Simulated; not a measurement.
# AuCrS2, a composed functional: a self-consistent calculation at fixed positions

Program: an electronic-structure code (development build), plane waves with its own PAW datasets. The cell matches entry 1510099 of the Crystallography Open Database, at 0.990 times its volume per atom.

## Input

Lengths are in Å, energies in eV and positions fractional. Keys for the starting density, mixing and convergence are left out.

```yaml
crystal:
  lattice:
    - [1.73521, 3.005471, 0.0]
    - [-1.73521, 3.005471, 0.0]
    - [-1.73521, 1.00182, 7.129922]
  atoms:
    - { symbol: Au, position: [0.8327, 0.3346, 0.4982] }
    - { symbol: Cr, position: [0.3333, 0.3334, 0.9999], spin: 3.0 }
    - { symbol: S, position: [0.9403, 0.1194, 0.821] }
    - { symbol: S, position: [0.7253, 0.5494, 0.176] }
kpoints:
  mp_grid: { grid: [6, 6, 3], shift: [0, 0, 0] }
magnetization:
  spin_polarized: true
scf:
  occupations: { method: fermi_dirac }
hamiltonian:
  pseudopotentials: { kind: paw }
  xc: { exchange: pbe, correlation: pbe, exx: { coeff: 0.188 } }
basis:
  ecutwfc: 420
```

## Result

- Free energy: -18334.2948 eV per cell, -4583.5737 eV per atom (its zero depends on the PAW datasets)
- Energy extrapolated to zero smearing: -18334.2948 eV per cell
- Valence electrons: 45
- k-points at the start of the run: 34
- Spin: collinear
- Total spin moment of the cell: about 3.0 μB

Electrons near each atom are the smooth valence density's integral over a sphere (radii in Å: Au 1.40, Cr 1.40, S 1.32). The spheres may overlap, only waves up to 11 Å⁻¹ are summed, and the values aren't ionic charges. The spin moments are the program's own, from other spheres that don't overlap.

| Atom | Electrons | Spin moment, μB |
|---|---|---|
| Au 1 | 17.91 | -0.01 |
| Cr 2 | 13.55 | 2.74 |
| S 3 | 5.60 | -0.06 |
| S 4 | 5.62 | -0.06 |

Long-wave Fourier components of the smooth valence density, as its integral over the cell times exp(-iG·r), in electrons:

| h k l | d, Å | Re | Im |
|---|---|---|---|
| 0 0 1 | 7.130 | 0.07 | -0.14 |
| 0 0 2 | 3.565 | 19.6 | 0.24 |
| 0 1 1 | 2.976 | 3.13 | 5.51 |
| 1 0 0 | 2.976 | 3.12 | 5.52 |
| 1 1 0 | 2.976 | 3.12 | -5.52 |
| 0 1 0 | 2.893 | -10.8 | -18.6 |
| 1 0 -1 | 2.893 | -10.8 | -18.6 |
| 1 1 1 | 2.893 | -10.8 | 18.6 |
| 1 0 1 | 2.620 | -7.44 | -13.1 |
| 1 1 -1 | 2.620 | -7.44 | 13.1 |
| 0 1 2 | 2.620 | -7.44 | -13.1 |
| 0 1 -1 | 2.459 | -0.80 | -1.63 |
| 1 0 -2 | 2.459 | -0.80 | -1.63 |
| 1 1 2 | 2.459 | -0.80 | 1.63 |

This state isn't known to be the ground state.
